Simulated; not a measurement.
# Ir2O7K2Sr, PBE: a self-consistent calculation at fixed positions

Program: an electronic-structure code (development build), plane waves with its own PAW datasets. The cell is a known structure type with other elements put in, at an estimated volume. It was generated, and needn't be a real material.

## Input

Lengths are in Å, energies in eV and positions fractional. Keys for the starting density, mixing and convergence are left out.

```yaml
crystal:
  lattice:
    - [0.0, 3.994769, 0.0]
    - [3.994769, 0.0, 0.0]
    - [1.997385, 1.997385, -10.917011]
  atoms:
    - { symbol: Ir, position: [0.40372, 0.40372, 0.19256] }
    - { symbol: Ir, position: [0.59628, 0.59628, 0.80744] }
    - { symbol: O, position: [0.6798, 0.6798, 0.6404] }
    - { symbol: O, position: [0.3202, 0.3202, 0.3596] }
    - { symbol: O, position: [0.5, 0.5, 0.0] }
    - { symbol: O, position: [0.0862, 0.5862, 0.8276] }
    - { symbol: O, position: [0.5862, 0.0862, 0.8276] }
    - { symbol: O, position: [0.9138, 0.4138, 0.1724] }
    - { symbol: O, position: [0.4138, 0.9138, 0.1724] }
    - { symbol: K, position: [0.1934, 0.1934, 0.6132] }
    - { symbol: K, position: [0.8066, 0.8066, 0.3868] }
    - { symbol: Sr, position: [0.0, 0.0, 0.0] }
kpoints:
  mp_grid: { grid: [5, 5, 2], shift: [0.5, 0.5, 0.0] }
magnetization:
  spin_polarized: false
scf:
  occupations: { method: cold, width: 0.2223 }
  lower_state_search: "off"
hamiltonian:
  pseudopotentials: { kind: paw }
  xc: pbe
basis:
  ecutwfc: 420
```

## Result

- Free energy: -34460.4829 eV per cell, -2871.7069 eV per atom (its zero depends on the PAW datasets)
- Energy extrapolated to zero smearing: -34460.4540 eV per cell
- Valence electrons: 104
- k-points at the start of the run: 18
- Spin: not polarised

Electrons near each atom are the smooth valence density's integral over a sphere (radii in Å: Ir 1.40, O 0.95, K 1.40, Sr 1.40). The spheres may overlap, only waves up to 11 Å⁻¹ are summed, and the values aren't ionic charges.

| Atom | Electrons |
|---|---|
| Ir 1 | 16.49 |
| Ir 2 | 16.49 |
| O 3 | 5.69 |
| O 4 | 5.69 |
| O 5 | 5.65 |
| O 6 | 5.68 |
| O 7 | 5.68 |
| O 8 | 5.68 |
| O 9 | 5.68 |
| K 10 | 7.85 |
| K 11 | 7.85 |
| Sr 12 | 8.03 |

Long-wave Fourier components of the smooth valence density, as its integral over the cell times exp(-iG·r), in electrons:

| h k l | d, Å | Re | Im |
|---|---|---|---|
| 0 0 1 | 10.917 | 17.3 | 0.00 |
| 0 0 2 | 5.458 | -20.5 | 0.00 |
| 0 1 0 | 3.929 | -18.7 | 0.00 |
| 0 1 1 | 3.929 | -18.7 | 0.00 |
| 1 0 0 | 3.929 | -18.7 | 0.00 |
| 1 0 1 | 3.929 | -18.7 | 0.00 |
| 0 0 3 | 3.639 | -13.9 | 0.00 |
| 0 1 2 | 3.502 | 5.43 | 0.00 |
| 0 1 -1 | 3.502 | 5.43 | 0.00 |
| 1 0 2 | 3.502 | 5.43 | 0.00 |
| 1 0 -1 | 3.502 | 5.43 | 0.00 |
| 0 1 3 | 2.947 | 21.5 | 0.00 |
| 0 1 -2 | 2.947 | 21.5 | 0.00 |
| 1 0 3 | 2.947 | 21.5 | 0.00 |

This state isn't known to be the ground state.
